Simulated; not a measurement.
# MnCd2Sb2, HSE06: a self-consistent calculation at fixed positions

Program: an electronic-structure code (development build), plane waves with its own PAW datasets. The cell is a known structure type with other elements put in, at an estimated volume. It was generated, and needn't be a real material.

## Input

Lengths are in Å, energies in eV and positions fractional. Keys for the starting density, mixing and convergence are left out.

```yaml
crystal:
  lattice:
    - [2.276628, 3.943232, 0.0]
    - [-2.276628, 3.943232, 0.0]
    - [0.0, 0.0, 7.563298]
  atoms:
    - { symbol: Mn, position: [0.0, 0.0, 0.0] }
    - { symbol: Cd, position: [0.3333, 0.3334, 0.6308] }
    - { symbol: Cd, position: [0.6667, 0.6666, 0.3692] }
    - { symbol: Sb, position: [0.3333, 0.3334, 0.2508] }
    - { symbol: Sb, position: [0.6667, 0.6666, 0.7492] }
kpoints:
  mp_grid: { grid: [3, 3, 1], shift: [0, 0, 0] }
magnetization:
  spin_polarized: false
scf:
  occupations: { method: fermi_dirac }
hamiltonian:
  pseudopotentials: { kind: paw }
  xc: hse06
basis:
  ecutwfc: 420
```

## Result

The hybrid ran on the mesh above. Its free energy and density were then corrected to a 5×5×3 mesh, by adding the change that a PBE run showed between the two meshes.

- Free energy: -33386.8926 eV per cell, -6677.3785 eV per atom (its zero depends on the PAW datasets)
- Valence electrons: 85
- k-points at the start of the run: 4
- Spin: not polarised

Electrons near each atom are the smooth valence density's integral over a sphere (radii in Å: Mn 1.40, Cd 1.40, Sb 1.40). The spheres may overlap, only waves up to 11 Å⁻¹ are summed, and the values aren't ionic charges.

| Atom | Electrons |
|---|---|
| Mn 1 | 13.77 |
| Cd 2 | 18.79 |
| Cd 3 | 18.79 |
| Sb 4 | 13.16 |
| Sb 5 | 13.16 |

Long-wave Fourier components of the smooth valence density, as its integral over the cell times exp(-iG·r), in electrons:

| h k l | d, Å | Re | Im |
|---|---|---|---|
| 0 0 1 | 7.563 | -11.4 | 0.00 |
| 0 1 0 | 3.943 | -14.5 | 0.00 |
| 1 1 0 | 3.943 | -14.5 | 0.00 |
| 1 0 0 | 3.943 | -14.5 | 0.00 |
| 0 0 2 | 3.782 | -11.5 | 0.00 |
| 0 1 1 | 3.497 | 22.8 | 0.00 |
| 0 1 -1 | 3.497 | 19.9 | 0.00 |
| 1 0 1 | 3.497 | 22.7 | 0.00 |
| 1 0 -1 | 3.497 | 19.9 | 0.00 |
| 1 1 1 | 3.497 | 19.9 | 0.00 |
| 1 1 -1 | 3.497 | 22.7 | 0.00 |
| 0 1 2 | 2.729 | -2.65 | 0.00 |
| 0 1 -2 | 2.729 | 40.3 | 0.00 |
| 1 0 2 | 2.729 | -2.67 | 0.00 |

This state isn't known to be the ground state.
